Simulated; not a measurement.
# Cs2Ag2Cl4, r2SCAN: a self-consistent calculation at fixed positions

Program: an electronic-structure code (development build), plane waves with its own PAW datasets. The cell is a known structure type with other elements put in, at an estimated volume. It was generated, and needn't be a real material.

## Input

Lengths are in Å, energies in eV and positions fractional. Keys for the starting density, mixing and convergence are left out.

```yaml
crystal:
  lattice:
    - [0.0, 4.408507, 0.0]
    - [9.584339, -2.204254, 0.0]
    - [0.0, 0.0, -5.730086]
  atoms:
    - { symbol: Cs, position: [0.583, 0.166, 0.75] }
    - { symbol: Cs, position: [0.417, 0.834, 0.25] }
    - { symbol: Ag, position: [0.2, 0.4, 0.25] }
    - { symbol: Ag, position: [0.8, 0.6, 0.75] }
    - { symbol: Cl, position: [0.929, 0.858, 0.75] }
    - { symbol: Cl, position: [0.071, 0.142, 0.25] }
    - { symbol: Cl, position: [0.22, 0.44, 0.75] }
    - { symbol: Cl, position: [0.78, 0.56, 0.25] }
kpoints:
  mp_grid: { grid: [4, 2, 3], shift: [0.0, 0.5, 0.5] }
magnetization:
  spin_polarized: false
scf:
  occupations: { method: fermi_dirac }
  lower_state_search: "off"
hamiltonian:
  pseudopotentials: { kind: paw }
  xc: r2scan
basis:
  ecutwfc: 500
```

## Result

- Free energy: -30925.5277 eV per cell, -3865.6910 eV per atom (its zero depends on the PAW datasets)
- Energy extrapolated to zero smearing: -30925.5277 eV per cell
- Valence electrons: 84
- k-points at the start of the run: 8
- Spin: not polarised

Electrons near each atom are the smooth valence density's integral over a sphere (radii in Å: Cs 1.40, Ag 1.40, Cl 1.28). The spheres may overlap, only waves up to 11 Å⁻¹ are summed, and the values aren't ionic charges.

| Atom | Electrons |
|---|---|
| Cs 1 | 6.68 |
| Cs 2 | 6.68 |
| Ag 3 | 17.92 |
| Ag 4 | 17.92 |
| Cl 5 | 6.24 |
| Cl 6 | 6.24 |
| Cl 7 | 6.22 |
| Cl 8 | 6.22 |

Long-wave Fourier components of the smooth valence density, as its integral over the cell times exp(-iG·r), in electrons:

| h k l | d, Å | Re | Im |
|---|---|---|---|
| 0 1 0 | 9.584 | -25.4 | 0.00 |
| 0 1 1 | 4.918 | -13.7 | 0.00 |
| 0 1 -1 | 4.918 | 13.7 | 0.00 |
| 0 2 0 | 4.792 | 9.95 | 0.00 |
| 1 0 0 | 4.296 | 11.9 | 0.00 |
| 1 -1 0 | 4.296 | 11.9 | 0.00 |
| 0 2 1 | 3.676 | 19.5 | 0.00 |
| 0 2 -1 | 3.676 | -19.5 | 0.00 |
| 1 1 0 | 3.629 | -25.8 | 0.00 |
| 1 -2 0 | 3.629 | -25.8 | 0.00 |
| 1 0 1 | 3.437 | -25.5 | 0.00 |
| 1 0 -1 | 3.437 | 25.5 | 0.00 |
| 1 -1 1 | 3.437 | 25.5 | 0.00 |
| 1 -1 -1 | 3.437 | -25.5 | 0.00 |

This state isn't known to be the ground state.
